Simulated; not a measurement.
# NCH5, PBE: a self-consistent calculation at fixed positions

Program: an electronic-structure code (development build), plane waves with its own PAW datasets. The system is an isolated atom, molecule or cluster in a periodic box.

## Input

Lengths are in Å, energies in eV and positions fractional. Keys for the starting density, mixing and convergence are left out.

```yaml
crystal:
  lattice:
    - [13.3521, 0.0, 0.0]
    - [0.0, 12.807396, 0.0]
    - [0.0, 0.0, 12.43767]
  atoms:
    - { symbol: "N", position: [0.546073195, 0.422163078, 0.480325872] }
    - { symbol: C, position: [0.461893853, 0.501720867, 0.482423384] }
    - { symbol: H, position: [0.565509719, 0.419936248, 0.565168782] }
    - { symbol: H, position: [0.597195191, 0.472571302, 0.450484577] }
    - { symbol: H, position: [0.402804809, 0.479691093, 0.432419423] }
    - { symbol: H, position: [0.427539714, 0.495032801, 0.567580577] }
    - { symbol: H, position: [0.476408451, 0.580063752, 0.464462916] }
kpoints:
  mp_grid: { grid: [1, 1, 1], shift: [0.0, 0.0, 0.0] }
magnetization:
  spin_polarized: false
scf:
  occupations: { method: fixed }
  lower_state_search: "off"
hamiltonian:
  pseudopotentials: { kind: paw }
  xc: pbe
basis:
  ecutwfc: 420
```

## Result

- Free energy: -714.8518 eV per cell, -102.1217 eV per atom (its zero depends on the PAW datasets)
- Valence electrons: 14
- k-points at the start of the run: 1
- Spin: not polarised

Electrons near each atom are the smooth valence density's integral over a sphere (radii in Å: N 1.02, C 1.06, H 0.66). The spheres may overlap, only waves up to 11 Å⁻¹ are summed, and the values aren't ionic charges.

| Atom | Electrons |
|---|---|
| N 1 | 5.32 |
| C 2 | 4.66 |
| H 3 | 0.86 |
| H 4 | 0.99 |
| H 5 | 0.95 |
| H 6 | 0.81 |
| H 7 | 0.94 |

Long-wave Fourier components of the smooth valence density, as its integral over the cell times exp(-iG·r), in electrons:

| h k l | d, Å | Re | Im |
|---|---|---|---|
| 1 0 0 | 13.352 | -12.8 | 0.27 |
| 0 1 0 | 12.807 | -12.7 | -2.69 |
| 0 0 1 | 12.438 | -13.3 | -1.22 |
| 1 1 0 | 9.243 | 12.6 | 2.40 |
| 1 -1 0 | 9.243 | 10.7 | -2.51 |
| 1 0 1 | 9.101 | 12.2 | 0.81 |
| 1 0 -1 | 9.101 | 12.2 | -1.41 |
| 0 1 1 | 8.923 | 11.9 | 3.67 |
| 0 1 -1 | 8.923 | 12.2 | 1.46 |
| 1 1 1 | 7.419 | -11.8 | -3.29 |
| 1 1 -1 | 7.419 | -12.1 | -1.19 |
| 1 -1 1 | 7.419 | -10.3 | 1.49 |
| 1 -1 -1 | 7.419 | -10.0 | 3.38 |
| 2 0 0 | 6.676 | 9.78 | -0.51 |

This state isn't known to be the ground state.
